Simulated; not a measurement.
# Pb2Ag2, PBE: a self-consistent calculation at fixed positions

Program: an electronic-structure code (development build), plane waves with its own PAW datasets. The cell is a known structure type with other elements put in, then strained and with its atoms displaced. It was generated, and needn't be a real material.

## Input

Lengths are in Å, energies in eV and positions fractional. Keys for the starting density, mixing and convergence are left out.

```yaml
crystal:
  lattice:
    - [0.045345, 4.365927, -0.074524]
    - [4.392812, 0.045345, 0.175816]
    - [2.005065, 2.296351, -5.378677]
  atoms:
    - { symbol: Pb, position: [0.111718, 0.130622, 0.782865] }
    - { symbol: Pb, position: [0.8559, 0.845662, 0.265613] }
    - { symbol: Ag, position: [0.349134, 0.347935, 0.315026] }
    - { symbol: Ag, position: [0.619177, 0.682607, 0.712088] }
kpoints:
  mp_grid: { grid: [5, 4, 4], shift: [0.0, 0.0, 0.0] }
magnetization:
  spin_polarized: false
scf:
  occupations: { method: fermi_dirac }
  lower_state_search: "off"
hamiltonian:
  pseudopotentials: { kind: paw }
  xc: pbe
basis:
  ecutwfc: 420
```

## Result

- Free energy: -38991.3303 eV per cell, -9747.8326 eV per atom (its zero depends on the PAW datasets)
- Energy extrapolated to zero smearing: -38991.3023 eV per cell
- Valence electrons: 66
- k-points at the start of the run: 42
- Spin: not polarised

Electrons near each atom are the smooth valence density's integral over a sphere (radii in Å: Pb 1.40, Ag 1.40). The spheres may overlap, only waves up to 11 Å⁻¹ are summed, and the values aren't ionic charges.

| Atom | Electrons |
|---|---|
| Pb 1 | 12.15 |
| Pb 2 | 12.21 |
| Ag 3 | 18.06 |
| Ag 4 | 18.13 |

Long-wave Fourier components of the smooth valence density, as its integral over the cell times exp(-iG·r), in electrons:

| h k l | d, Å | Re | Im |
|---|---|---|---|
| 0 0 1 | 5.414 | -9.30 | 0.71 |
| 0 1 0 | 4.179 | -2.77 | 2.36 |
| 1 0 1 | 4.097 | -0.44 | -0.95 |
| 1 0 0 | 3.999 | -6.46 | -0.62 |
| 0 1 1 | 3.953 | -4.06 | 2.36 |
| 1 1 1 | 3.127 | 41.2 | -1.76 |
| 1 -1 0 | 3.057 | 39.7 | 5.29 |
| 0 1 -1 | 2.902 | 13.7 | -2.69 |
| 1 0 2 | 2.830 | 15.2 | 0.06 |
| 1 -1 1 | 2.759 | -12.4 | -1.26 |
| 1 1 0 | 2.746 | -9.34 | -0.32 |
| 1 0 -1 | 2.735 | 12.4 | 1.67 |
| 0 0 2 | 2.707 | -30.7 | 7.03 |
| 0 1 2 | 2.683 | 13.6 | -3.99 |

This state isn't known to be the ground state.
